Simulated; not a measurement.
# Pd2Sn2, a composed functional: a self-consistent calculation at fixed positions

Program: an electronic-structure code (development build), plane waves with its own PAW datasets. The cell is a known structure type with other elements put in, at an estimated volume. It was generated, and needn't be a real material.

## Input

Lengths are in Å, energies in eV and positions fractional. Keys for the starting density, mixing and convergence are left out.

```yaml
crystal:
  lattice:
    - [4.23474697, 0.0, 0.0]
    - [-2.11737348, 3.66740185, 0.0]
    - [0.0, 0.0, 5.14031615]
  atoms:
    - { symbol: Pd, position: [0.0, 0.0, 0.0] }
    - { symbol: Pd, position: [0.0, 0.0, 0.5] }
    - { symbol: Sn, position: [0.33333, 0.66667, 0.25] }
    - { symbol: Sn, position: [0.66666, 0.33333, 0.75] }
kpoints:
  mp_grid: { grid: [5, 5, 4], shift: [0.0, 0.0, 0.0] }
magnetization:
  spin_polarized: false
scf:
  occupations: { method: fermi_dirac }
  lower_state_search: "off"
hamiltonian:
  pseudopotentials: { kind: paw }
  xc: { exchange: { b88: 0.89, slater: 0.11 }, correlation: vwn5 }
basis:
  ecutwfc: 420
```

## Result

- Free energy: -26198.1225 eV per cell, -6549.5306 eV per atom (its zero depends on the PAW datasets)
- Energy extrapolated to zero smearing: -26198.0961 eV per cell
- Valence electrons: 64
- k-points at the start of the run: 15
- Spin: not polarised

Electrons near each atom are the smooth valence density's integral over a sphere (radii in Å: Pd 1.40, Sn 1.40). The spheres may overlap, only waves up to 11 Å⁻¹ are summed, and the values aren't ionic charges.

| Atom | Electrons |
|---|---|
| Pd 1 | 17.55 |
| Pd 2 | 17.55 |
| Sn 3 | 12.33 |
| Sn 4 | 12.33 |

Long-wave Fourier components of the smooth valence density, as the integral over the cell of the density times exp(-iG·r), in electrons:

| h k l | d, Å | Re | Im |
|---|---|---|---|
| 1 0 0 | 3.667 | 17.3 | 0.00 |
| 1 -1 0 | 3.667 | 17.3 | 0.00 |
| 0 1 0 | 3.667 | 17.3 | 0.00 |
| 1 0 1 | 2.986 | -14.0 | 0.00 |
| 1 0 -1 | 2.986 | 14.0 | 0.00 |
| 1 -1 1 | 2.986 | 14.0 | 0.00 |
| 1 -1 -1 | 2.986 | -14.0 | 0.00 |
| 0 1 1 | 2.986 | 14.0 | 0.00 |
| 0 1 -1 | 2.986 | -14.0 | 0.00 |
| 0 0 2 | 2.570 | 6.18 | 0.00 |
| 2 -1 0 | 2.117 | 27.2 | 0.00 |
| 1 1 0 | 2.117 | 27.2 | 0.00 |
| 1 -2 0 | 2.117 | 27.2 | 0.00 |
| 0 1 2 | 2.105 | 21.6 | 0.00 |

This state isn't known to be the ground state.
